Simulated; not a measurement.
# SiCCo2Dy, a composed functional +U: a self-consistent calculation at fixed positions

Program: an electronic-structure code (development build), plane waves with its own PAW datasets. The cell is a crystal's, with a point defect. It was generated, and needn't be a real material.

## Input

Lengths are in Å, energies in eV and positions fractional. Keys for the starting density, mixing and convergence are left out.

```yaml
crystal:
  lattice:
    - [0.020881, 3.843601, -0.00326]
    - [3.812017, 0.020881, 0.004941]
    - [1.910328, 1.936279, -4.743251]
  atoms:
    - { symbol: Si, position: [0.354299, 0.450796, 0.249972] }
    - { symbol: C, position: [0.652544, 0.636822, 0.738156] }
    - { symbol: Co, position: [0.745044, 0.174145, 0.536367] }
    - { symbol: Co, position: [0.301513, 0.746619, 0.495013] }
    - { symbol: Dy, position: [0.995578, 0.968695, 0.015527] }
kpoints:
  mp_grid: { grid: [5, 5, 4], shift: [0.5, 0.5, 0.5] }
magnetization:
  spin_polarized: false
scf:
  occupations: { method: methfessel_paxton, width: 0.0287 }
hamiltonian:
  pseudopotentials: { kind: paw }
  xc: { exchange: { rpbe: 0.32, pbe: 0.68 }, correlation: lyp }
  hubbard:
    projectors: all-electron-ortho-atomic
    sites:
      - { species: Co, l: d, u: 4.57, j: 0.94 }
      - { species: Dy, l: f, u: 6.72, j: 0.9 }
basis:
  ecutwfc: 420
```

## Result

- Free energy: -21733.6587 eV per cell, -4346.7317 eV per atom (its zero depends on the PAW datasets)
- Energy extrapolated to zero smearing: -21733.6586 eV per cell
- Valence electrons: 62
- k-points at the start of the run: 50
- Spin: not polarised

Electrons near each atom are the smooth valence density's integral over a sphere (radii in Å: Si 1.40, C 1.06, Co 1.39, Dy 1.40). The spheres may overlap, only waves up to 11 Å⁻¹ are summed, and the values aren't ionic charges.

| Atom | Electrons |
|---|---|
| Si 1 | 4.05 |
| C 2 | 3.54 |
| Co 3 | 17.12 |
| Co 4 | 17.19 |
| Dy 5 | 18.03 |

Eigenvalues of the Hubbard occupation matrices (for one spin):

- Co 3 3d: 0.65 0.76 0.82 0.87 0.89
- Co 4 3d: 0.67 0.76 0.83 0.87 0.89
- Dy 5 4f: 0.00 0.00 0.82 0.99 0.99 1.00 1.00

Long-wave Fourier components of the smooth valence density, as its integral over the cell times exp(-iG·r), in electrons:

| h k l | d, Å | Re | Im |
|---|---|---|---|
| 0 0 1 | 4.744 | -13.7 | 2.05 |
| 1 0 1 | 3.564 | 11.9 | -2.01 |
| 1 0 0 | 3.560 | 6.77 | 2.01 |
| 0 1 0 | 3.540 | 16.5 | 5.89 |
| 0 1 1 | 3.534 | 9.05 | 0.63 |
| 1 1 1 | 2.721 | -8.69 | 0.73 |
| 1 -1 0 | 2.692 | -7.86 | 7.55 |
| 1 0 2 | 2.444 | 13.9 | -3.36 |
| 1 0 -1 | 2.440 | 19.4 | 1.68 |
| 0 1 -1 | 2.437 | 4.35 | 1.03 |
| 0 1 2 | 2.431 | 11.8 | -1.09 |
| 0 0 2 | 2.372 | 28.8 | -6.24 |
| 1 1 0 | 2.361 | 29.9 | 3.13 |
| 1 1 2 | 2.360 | 32.0 | -0.36 |

This state isn't known to be the ground state.
